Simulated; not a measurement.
# Au4Be4, PBE: a self-consistent calculation at fixed positions

Program: an electronic-structure code (development build), plane waves with its own PAW datasets. The cell is strained, with displaced atoms. It was generated, and needn't be a real material.

## Input

Lengths are in Å, energies in eV and positions fractional. Keys for the starting density, mixing and convergence are left out.

```yaml
crystal:
  lattice:
    - [4.666999, -0.001847, -0.000932]
    - [-0.001847, 4.642234, -0.000371]
    - [-0.000932, -0.000371, 4.744101]
  atoms:
    - { symbol: Au, position: [0.119603, 0.112554, 0.12621] }
    - { symbol: Au, position: [0.345879, 0.84207, 0.684481] }
    - { symbol: Au, position: [0.669726, 0.396273, 0.828165] }
    - { symbol: Au, position: [0.813219, 0.649605, 0.328906] }
    - { symbol: Be, position: [0.811729, 0.815821, 0.840609] }
    - { symbol: Be, position: [0.684728, 0.15352, 0.35268] }
    - { symbol: Be, position: [0.361465, 0.677426, 0.166079] }
    - { symbol: Be, position: [0.144353, 0.327685, 0.674105] }
kpoints:
  mp_grid: { grid: [4, 4, 4], shift: [0.5, 0.5, 0.0] }
magnetization:
  spin_polarized: false
scf:
  occupations: { method: fermi_dirac }
  lower_state_search: "off"
hamiltonian:
  pseudopotentials: { kind: paw }
  xc: pbe
basis:
  ecutwfc: 420
```

## Result

- Free energy: -52968.1226 eV per cell, -6621.0153 eV per atom (its zero depends on the PAW datasets)
- Energy extrapolated to zero smearing: -52968.0921 eV per cell
- Valence electrons: 84
- k-points at the start of the run: 32
- Spin: not polarised

Electrons near each atom are the smooth valence density's integral over a sphere (radii in Å: Au 1.40, Be 1.31). The spheres may overlap, only waves up to 11 Å⁻¹ are summed, and the values aren't ionic charges.

| Atom | Electrons |
|---|---|
| Au 1 | 18.12 |
| Au 2 | 18.13 |
| Au 3 | 18.23 |
| Au 4 | 18.17 |
| Be 5 | 2.56 |
| Be 6 | 2.03 |
| Be 7 | 2.16 |
| Be 8 | 2.00 |

Long-wave Fourier components of the smooth valence density, as its integral over the cell times exp(-iG·r), in electrons:

| h k l | d, Å | Re | Im |
|---|---|---|---|
| 0 0 1 | 4.744 | 4.60 | 3.28 |
| 1 0 0 | 4.667 | 0.99 | 4.83 |
| 0 1 0 | 4.642 | -1.11 | 6.12 |
| 1 0 -1 | 3.328 | 0.15 | 19.4 |
| 1 0 1 | 3.326 | 7.97 | -24.0 |
| 0 1 -1 | 3.318 | 2.41 | -14.2 |
| 0 1 1 | 3.318 | 2.98 | -20.1 |
| 1 -1 0 | 3.293 | 4.71 | -22.1 |
| 1 1 0 | 3.290 | 5.33 | -31.5 |
| 1 -1 -1 | 2.705 | 7.82 | 21.4 |
| 1 -1 1 | 2.705 | 9.35 | -23.6 |
| 1 1 -1 | 2.704 | 5.61 | -23.7 |
| 1 1 1 | 2.703 | 11.8 | 14.9 |
| 0 0 2 | 2.372 | -16.6 | -0.49 |

This state isn't known to be the ground state.
